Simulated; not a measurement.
# NaCd4As3, BLYP: a self-consistent calculation at fixed positions

Program: an electronic-structure code (development build), plane waves with its own PAW datasets. The cell matches entry 4326071 of the Crystallography Open Database, at 1.035 times its volume per atom.

## Input

Lengths are in Å, energies in eV and positions fractional. Keys for the starting density, mixing and convergence are left out.

```yaml
crystal:
  lattice:
    - [2.25271874, 1.30060549, 11.35512651]
    - [-2.25271874, 1.30060549, 11.35512651]
    - [0.0, -2.60121098, 11.35512651]
  atoms:
    - { symbol: Na, position: [0.5, 0.5, 0.5] }
    - { symbol: Cd, position: [0.09568, 0.09568, 0.09568] }
    - { symbol: Cd, position: [0.90432, 0.90432, 0.90432] }
    - { symbol: Cd, position: [0.29908, 0.29908, 0.29908] }
    - { symbol: Cd, position: [0.70092, 0.70092, 0.70092] }
    - { symbol: As, position: [0.22053, 0.22053, 0.22053] }
    - { symbol: As, position: [0.77947, 0.77947, 0.77947] }
    - { symbol: As, position: [0.0, 0.0, 0.0] }
kpoints:
  mp_grid: { grid: [5, 5, 5], shift: [0.0, 0.0, 0.0] }
magnetization:
  spin_polarized: false
scf:
  occupations: { method: fermi_dirac }
  lower_state_search: "off"
hamiltonian:
  pseudopotentials: { kind: paw }
  xc: blyp
basis:
  ecutwfc: 420
```

## Result

- Free energy: -49171.6661 eV per cell, -6146.4583 eV per atom (its zero depends on the PAW datasets)
- Energy extrapolated to zero smearing: -49171.6523 eV per cell
- Valence electrons: 134
- k-points at the start of the run: 19
- Spin: not polarised

Electrons near each atom are the smooth valence density's integral over a sphere (radii in Å: Na 1.40, Cd 1.40, As 1.40). The spheres may overlap, only waves up to 11 Å⁻¹ are summed, and the values aren't ionic charges.

| Atom | Electrons |
|---|---|
| Na 1 | 8.22 |
| Cd 2 | 18.76 |
| Cd 3 | 18.76 |
| Cd 4 | 18.71 |
| Cd 5 | 18.71 |
| As 6 | 14.11 |
| As 7 | 14.11 |
| As 8 | 14.03 |

Long-wave Fourier components of the smooth valence density, as its integral over the cell times exp(-iG·r), in electrons:

| h k l | d, Å | Re | Im |
|---|---|---|---|
| 1 1 1 | 11.355 | 12.5 | 0.00 |
| 2 2 2 | 5.678 | -12.3 | 0.00 |
| 0 1 0 | 3.877 | 24.9 | 0.00 |
| 1 0 0 | 3.877 | 24.9 | 0.00 |
| 0 0 1 | 3.877 | 24.9 | 0.00 |
| 0 1 1 | 3.803 | -16.8 | 0.00 |
| 1 0 1 | 3.803 | -16.8 | 0.00 |
| 1 1 0 | 3.803 | -16.8 | 0.00 |
| 3 3 3 | 3.785 | 36.1 | 0.00 |
| 1 2 1 | 3.547 | 22.6 | 0.00 |
| 2 1 1 | 3.547 | 22.6 | 0.00 |
| 1 1 2 | 3.547 | 22.6 | 0.00 |
| 1 2 2 | 3.386 | -36.3 | 0.00 |
| 2 1 2 | 3.386 | -36.3 | 0.00 |

This state isn't known to be the ground state.
